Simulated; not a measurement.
# Ti2Ge2Tl2, PBE: a self-consistent calculation at fixed positions

Program: an electronic-structure code (development build), plane waves with its own PAW datasets. The cell is a known structure type with other elements put in, at an estimated volume. It was generated, and needn't be a real material.

## Input

Lengths are in Å, energies in eV and positions fractional. Keys for the starting density, mixing and convergence are left out.

```yaml
crystal:
  lattice:
    - [3.716011, 0.0, 0.0]
    - [0.0, 3.716011, 0.0]
    - [0.0, 0.0, 8.24434]
  atoms:
    - { symbol: Ti, position: [0.25, 0.25, 0.24875] }
    - { symbol: Ti, position: [0.75, 0.75, 0.75125] }
    - { symbol: Ge, position: [0.75, 0.25, 0.0] }
    - { symbol: Ge, position: [0.25, 0.75, 0.0] }
    - { symbol: Tl, position: [0.25, 0.25, 0.61556] }
    - { symbol: Tl, position: [0.75, 0.75, 0.38444] }
kpoints:
  mp_grid: { grid: [5, 5, 3], shift: [0.0, 0.0, 0.5] }
magnetization:
  spin_polarized: false
scf:
  occupations: { method: fermi_dirac }
  lower_state_search: "off"
hamiltonian:
  pseudopotentials: { kind: paw }
  xc: pbe
basis:
  ecutwfc: 420
```

## Result

- Free energy: -36477.1013 eV per cell, -6079.5169 eV per atom (its zero depends on the PAW datasets)
- Energy extrapolated to zero smearing: -36476.9780 eV per cell
- Valence electrons: 78
- k-points at the start of the run: 12
- Spin: not polarised

Electrons near each atom are the smooth valence density's integral over a sphere (radii in Å: Ti 1.40, Ge 1.40, Tl 1.40). The spheres may overlap, only waves up to 11 Å⁻¹ are summed, and the values aren't ionic charges.

| Atom | Electrons |
|---|---|
| Ti 1 | 10.83 |
| Ti 2 | 10.83 |
| Ge 3 | 13.16 |
| Ge 4 | 13.16 |
| Tl 5 | 11.49 |
| Tl 6 | 11.49 |

Long-wave Fourier components of the smooth valence density, as its integral over the cell times exp(-iG·r), in electrons:

| h k l | d, Å | Re | Im |
|---|---|---|---|
| 0 0 1 | 8.244 | 8.91 | 0.00 |
| 0 0 2 | 4.122 | 6.67 | 0.00 |
| 0 1 1 | 3.388 | -5.57 | 0.00 |
| 0 1 -1 | 3.388 | 5.57 | 0.00 |
| 1 0 1 | 3.388 | -5.57 | 0.00 |
| 1 0 -1 | 3.388 | 5.57 | 0.00 |
| 0 1 2 | 2.760 | -12.7 | 0.00 |
| 0 1 -2 | 2.760 | 12.7 | 0.00 |
| 1 0 2 | 2.760 | -12.7 | 0.00 |
| 1 0 -2 | 2.760 | 12.7 | 0.00 |
| 0 0 3 | 2.748 | 24.9 | 0.00 |
| 1 1 0 | 2.628 | -6.77 | 0.00 |
| 1 -1 0 | 2.628 | 6.77 | 0.00 |
| 1 1 1 | 2.503 | 25.3 | 0.00 |

This state isn't known to be the ground state.
